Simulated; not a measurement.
# Ag5Sr, a composed functional: a self-consistent calculation at fixed positions

Program: an electronic-structure code (development build), plane waves with its own PAW datasets. The cell matches entry 1509929 of the Crystallography Open Database, at 1.042 times its volume per atom.

## Input

Lengths are in Å, energies in eV and positions fractional. Keys for the starting density, mixing and convergence are left out.

```yaml
crystal:
  lattice:
    - [2.87662, 4.982448, 0.0]
    - [-2.87662, 4.982448, 0.0]
    - [0.0, 0.0, 4.682681]
  atoms:
    - { symbol: Ag, position: [0.3333, 0.3334, 0.0] }
    - { symbol: Ag, position: [0.6666, 0.6667, 0.0] }
    - { symbol: Ag, position: [0.5, 0.5, 0.5] }
    - { symbol: Ag, position: [0.5, 0.0, 0.5] }
    - { symbol: Ag, position: [0.0, 0.5, 0.5] }
    - { symbol: Sr, position: [0.0, 0.0, 0.0] }
kpoints:
  mp_grid: { grid: [2, 2, 3], shift: [0, 0, 0] }
magnetization:
  spin_polarized: false
scf:
  occupations: { method: fermi_dirac, width: 0.0126 }
hamiltonian:
  pseudopotentials: { kind: paw }
  xc:
    exchange: pbe
    correlation: pbe
    exx: { coeff: 0.162, omega: 0.282 }
basis:
  ecutwfc: 420
```

## Result

The hybrid ran on the mesh above. Its free energy and density were then corrected to a 4×4×4 mesh, by adding the change that a PBE run showed between the two meshes.

- Free energy: -41510.0897 eV per cell, -6918.3483 eV per atom (its zero depends on the PAW datasets)
- Valence electrons: 105
- k-points at the start of the run: 6
- Spin: not polarised

Electrons near each atom are the smooth valence density's integral over a sphere (radii in Å: Ag 1.40, Sr 1.40). The spheres may overlap, only waves up to 11 Å⁻¹ are summed, and the values aren't ionic charges.

| Atom | Electrons |
|---|---|
| Ag 1 | 18.09 |
| Ag 2 | 18.09 |
| Ag 3 | 18.08 |
| Ag 4 | 18.08 |
| Ag 5 | 18.08 |
| Sr 6 | 7.97 |

Long-wave Fourier components of the smooth valence density, as its integral over the cell times exp(-iG·r), in electrons:

| h k l | d, Å | Re | Im |
|---|---|---|---|
| 0 1 0 | 4.982 | -25.4 | 0.01 |
| 1 0 0 | 4.982 | -25.4 | -0.01 |
| 1 1 0 | 4.982 | -25.4 | 0.00 |
| 0 0 1 | 4.683 | -9.05 | 0.00 |
| 0 1 1 | 3.412 | 5.29 | 0.00 |
| 0 1 -1 | 3.412 | 5.29 | 0.00 |
| 1 0 1 | 3.412 | 5.29 | 0.00 |
| 1 0 -1 | 3.412 | 5.29 | 0.00 |
| 1 1 1 | 3.412 | 5.30 | 0.00 |
| 1 1 -1 | 3.412 | 5.30 | 0.00 |
| 1 -1 0 | 2.877 | 16.6 | 0.02 |
| 1 2 0 | 2.877 | 16.6 | -0.01 |
| 2 1 0 | 2.877 | 16.6 | 0.01 |
| 0 2 0 | 2.491 | 25.1 | 0.01 |

This state isn't known to be the ground state.
